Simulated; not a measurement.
# Sr2F2Bi2S4, a composed functional: a self-consistent calculation at fixed positions

Program: an electronic-structure code (development build), plane waves with its own PAW datasets. The cell is strained, with displaced atoms. It was generated, and needn't be a real material.

## Input

Lengths are in Å, energies in eV and positions fractional. Keys for the starting density, mixing and convergence are left out.

```yaml
crystal:
  lattice:
    - [3.992237, 0.01906, -0.034659]
    - [0.01906, 4.122188, -0.038027]
    - [-0.117376, -0.128783, 13.486026]
  atoms:
    - { symbol: Sr, position: [0.281534, 0.194196, 0.094406] }
    - { symbol: Sr, position: [0.772132, 0.765484, 0.903839] }
    - { symbol: F, position: [0.814859, 0.282818, 0.008385] }
    - { symbol: F, position: [0.235265, 0.770636, 0.009844] }
    - { symbol: Bi, position: [0.271602, 0.290794, 0.623976] }
    - { symbol: Bi, position: [0.79492, 0.692524, 0.36785] }
    - { symbol: S, position: [0.301696, 0.223114, 0.388641] }
    - { symbol: S, position: [0.771545, 0.79286, 0.60236] }
    - { symbol: S, position: [0.243252, 0.26936, 0.826246] }
    - { symbol: S, position: [0.761927, 0.742824, 0.186863] }
kpoints:
  mp_grid: { grid: [3, 3, 1], shift: [0, 0, 0] }
magnetization:
  spin_polarized: false
scf:
  occupations: { method: fermi_dirac }
hamiltonian:
  pseudopotentials: { kind: paw }
  xc:
    exchange: pbe
    correlation: pbe
    exx: { coeff: 0.378, omega: 0.143 }
basis:
  ecutwfc: 420
```

## Result

The hybrid ran on the mesh above. Its free energy and density were then corrected to a 5×5×2 mesh, by adding the change that a PBE run showed between the two meshes.

- Free energy: -37139.8740 eV per cell, -3713.9874 eV per atom (its zero depends on the PAW datasets)
- Valence electrons: 88
- k-points at the start of the run: 5
- Spin: not polarised

Electrons near each atom are the smooth valence density's integral over a sphere (radii in Å: Sr 1.40, F 0.96, Bi 1.40, S 1.32). The spheres may overlap, only waves up to 11 Å⁻¹ are summed, and the values aren't ionic charges.

| Atom | Electrons |
|---|---|
| Sr 1 | 8.24 |
| Sr 2 | 8.05 |
| F 3 | 6.82 |
| F 4 | 6.85 |
| Bi 5 | 12.50 |
| Bi 6 | 12.64 |
| S 7 | 5.27 |
| S 8 | 5.26 |
| S 9 | 5.32 |
| S 10 | 5.40 |

Long-wave Fourier components of the smooth valence density, as the integral over the cell of the density times exp(-iG·r), in electrons:

| h k l | d, Å | Re | Im |
|---|---|---|---|
| 0 0 1 | 13.483 | 5.52 | -1.70 |
| 0 0 2 | 6.741 | 14.0 | -0.81 |
| 0 0 3 | 4.494 | 20.7 | 0.25 |
| 0 1 0 | 4.122 | -2.83 | 0.02 |
| 1 0 0 | 3.992 | 3.87 | -0.58 |
| 0 1 -1 | 3.962 | -5.04 | 0.53 |
| 0 1 1 | 3.921 | 13.5 | 0.42 |
| 1 0 -1 | 3.845 | -6.76 | 0.50 |
| 1 0 1 | 3.810 | 11.7 | -1.48 |
| 0 1 -2 | 3.546 | 16.9 | 1.75 |
| 0 1 2 | 3.488 | -14.1 | -3.54 |
| 1 0 -2 | 3.461 | 18.5 | -5.01 |
| 1 0 2 | 3.409 | -13.9 | 2.08 |
| 0 0 4 | 3.371 | -20.2 | -5.01 |

This state isn't known to be the ground state.
